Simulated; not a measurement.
# Be2Se2H, PBEsol: a self-consistent calculation at fixed positions

Program: an electronic-structure code (development build), plane waves with its own PAW datasets. The cell is a crystal's, with a point defect. It was generated, and needn't be a real material.

## Input

Lengths are in Å, energies in eV and positions fractional. Keys for the starting density, mixing and convergence are left out.

```yaml
crystal:
  lattice:
    - [-2.675769, -0.014717, 2.69088]
    - [2.716906, -0.033011, 2.732018]
    - [-0.018294, 5.408449, -0.047728]
  atoms:
    - { symbol: Be, position: [0.001914, 0.005844, 0.983541] }
    - { symbol: Be, position: [0.484416, 0.497223, 0.505039] }
    - { symbol: Se, position: [0.976952, 0.487238, 0.287672] }
    - { symbol: Se, position: [0.502078, 0.976572, 0.757071] }
    - { symbol: H, position: [0.578613, 0.049119, 0.256379] }
kpoints:
  mp_grid: { grid: [5, 5, 4], shift: [0.5, 0.5, 0.5] }
magnetization:
  spin_polarized: false
scf:
  occupations: { method: fermi_dirac, width: 0.0278 }
  lower_state_search: "off"
hamiltonian:
  pseudopotentials: { kind: paw }
  xc: pbesol
basis:
  ecutwfc: 420
```

## Result

- Free energy: -11045.2126 eV per cell, -2209.0425 eV per atom (its zero depends on the PAW datasets)
- Energy extrapolated to zero smearing: -11045.2110 eV per cell
- Valence electrons: 37
- k-points at the start of the run: 50
- Spin: not polarised

Electrons near each atom are the smooth valence density's integral over a sphere (radii in Å: Be 1.31, Se 1.40, H 0.66). The spheres may overlap, only waves up to 11 Å⁻¹ are summed, and the values aren't ionic charges.

| Atom | Electrons |
|---|---|
| Be 1 | 1.69 |
| Be 2 | 1.93 |
| Se 3 | 15.08 |
| Se 4 | 15.15 |
| H 5 | 0.49 |

Long-wave Fourier components of the smooth valence density, as its integral over the cell times exp(-iG·r), in electrons:

| h k l | d, Å | Re | Im |
|---|---|---|---|
| 0 0 1 | 5.408 | -2.73 | -0.35 |
| 0 1 0 | 3.853 | 0.65 | 0.58 |
| 1 0 0 | 3.795 | -0.88 | 2.20 |
| 0 1 -1 | 3.163 | 6.94 | -21.2 |
| 1 0 -1 | 3.118 | -3.71 | 20.9 |
| 0 1 1 | 3.112 | 1.46 | 21.5 |
| 1 0 1 | 3.095 | -0.29 | -21.5 |
| 1 1 0 | 2.711 | -19.7 | -3.23 |
| 0 0 2 | 2.704 | -19.0 | 5.65 |
| 1 -1 0 | 2.696 | -20.0 | 1.11 |
| 1 1 -1 | 2.441 | 2.14 | 0.40 |
| 1 -1 1 | 2.419 | -0.21 | 0.56 |
| 1 1 1 | 2.407 | 1.26 | 0.40 |
| 1 -1 -1 | 2.406 | 3.71 | -0.16 |

This state isn't known to be the ground state.
